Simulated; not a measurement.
# Sr6Ga2N6, PBE: a self-consistent calculation at fixed positions

Program: an electronic-structure code (development build), plane waves with its own PAW datasets. The cell is a slab in vacuum. It was generated, and needn't be a real material.

## Input

Lengths are in Å, energies in eV and positions fractional. Keys for the starting density, mixing and convergence are left out.

```yaml
crystal:
  lattice:
    - [7.414801, 0.0, 0.0]
    - [-3.742364, -6.455971, 0.0]
    - [0.0, 0.0, 16.42258]
  atoms:
    - { symbol: Sr, position: [0.273889, 0.350165, 0.085892] }
    - { symbol: Sr, position: [0.360528, 0.079521, 0.249171] }
    - { symbol: Sr, position: [0.085891, 0.714873, 0.083815] }
    - { symbol: Sr, position: [0.737879, 0.668153, 0.24428] }
    - { symbol: Sr, position: [0.6418, 0.933633, 0.084377] }
    - { symbol: Sr, position: [0.924894, 0.287729, 0.243479] }
    - { symbol: Ga, position: [0.656113, 0.341786, 0.070238] }
    - { symbol: Ga, position: [0.358074, 0.661155, 0.2368] }
    - { symbol: "N", position: [0.399926, 0.095773, 0.076924] }
    - { symbol: "N", position: [0.102675, 0.683571, 0.235491] }
    - { symbol: "N", position: [0.700639, 0.623485, 0.079208] }
    - { symbol: "N", position: [0.607438, 0.887247, 0.246785] }
    - { symbol: "N", position: [0.928344, 0.315412, 0.078802] }
    - { symbol: "N", position: [0.3162, 0.386092, 0.237244] }
kpoints:
  mp_grid: { grid: [3, 3, 1], shift: [0.5, 0.0, 0.0] }
magnetization:
  spin_polarized: false
scf:
  occupations: { method: fermi_dirac }
  lower_state_search: "off"
hamiltonian:
  pseudopotentials: { kind: paw }
  xc: pbe
basis:
  ecutwfc: 420
```

## Result

- Free energy: -31140.1680 eV per cell, -2224.2977 eV per atom (its zero depends on the PAW datasets)
- Energy extrapolated to zero smearing: -31140.1629 eV per cell
- Valence electrons: 116
- k-points at the start of the run: 5
- Spin: not polarised

Electrons near each atom are the smooth valence density's integral over a sphere (radii in Å: Sr 1.40, Ga 1.40, N 1.02). The spheres may overlap, only waves up to 11 Å⁻¹ are summed, and the values aren't ionic charges.

| Atom | Electrons |
|---|---|
| Sr 1 | 8.21 |
| Sr 2 | 8.11 |
| Sr 3 | 8.16 |
| Sr 4 | 8.22 |
| Sr 5 | 8.15 |
| Sr 6 | 8.12 |
| Ga 7 | 12.61 |
| Ga 8 | 13.04 |
| N 9 | 4.76 |
| N 10 | 4.72 |
| N 11 | 4.68 |
| N 12 | 4.87 |
| N 13 | 4.67 |
| N 14 | 4.76 |

Long-wave Fourier components of the smooth valence density, as the integral over the cell of the density times exp(-iG·r), in electrons:

| h k l | d, Å | Re | Im |
|---|---|---|---|
| 0 0 1 | 16.423 | 52.7 | -83.9 |
| 0 0 2 | 8.211 | -24.2 | -50.2 |
| 0 1 0 | 6.456 | -14.0 | 0.70 |
| 1 -1 0 | 6.445 | -10.2 | 1.59 |
| 1 0 0 | 6.415 | -14.7 | -0.17 |
| 0 1 1 | 6.008 | -1.19 | 2.44 |
| 0 1 -1 | 6.008 | -13.3 | -17.4 |
| 1 -1 1 | 6.000 | 1.22 | -0.68 |
| 1 -1 -1 | 6.000 | -12.8 | -13.9 |
| 1 0 1 | 5.975 | -11.3 | 17.2 |
| 1 0 -1 | 5.975 | -1.41 | -4.19 |
| 0 0 3 | 5.474 | -4.02 | -0.35 |
| 0 1 2 | 5.075 | -2.51 | -8.01 |
| 0 1 -2 | 5.075 | 7.46 | -22.6 |

This state isn't known to be the ground state.
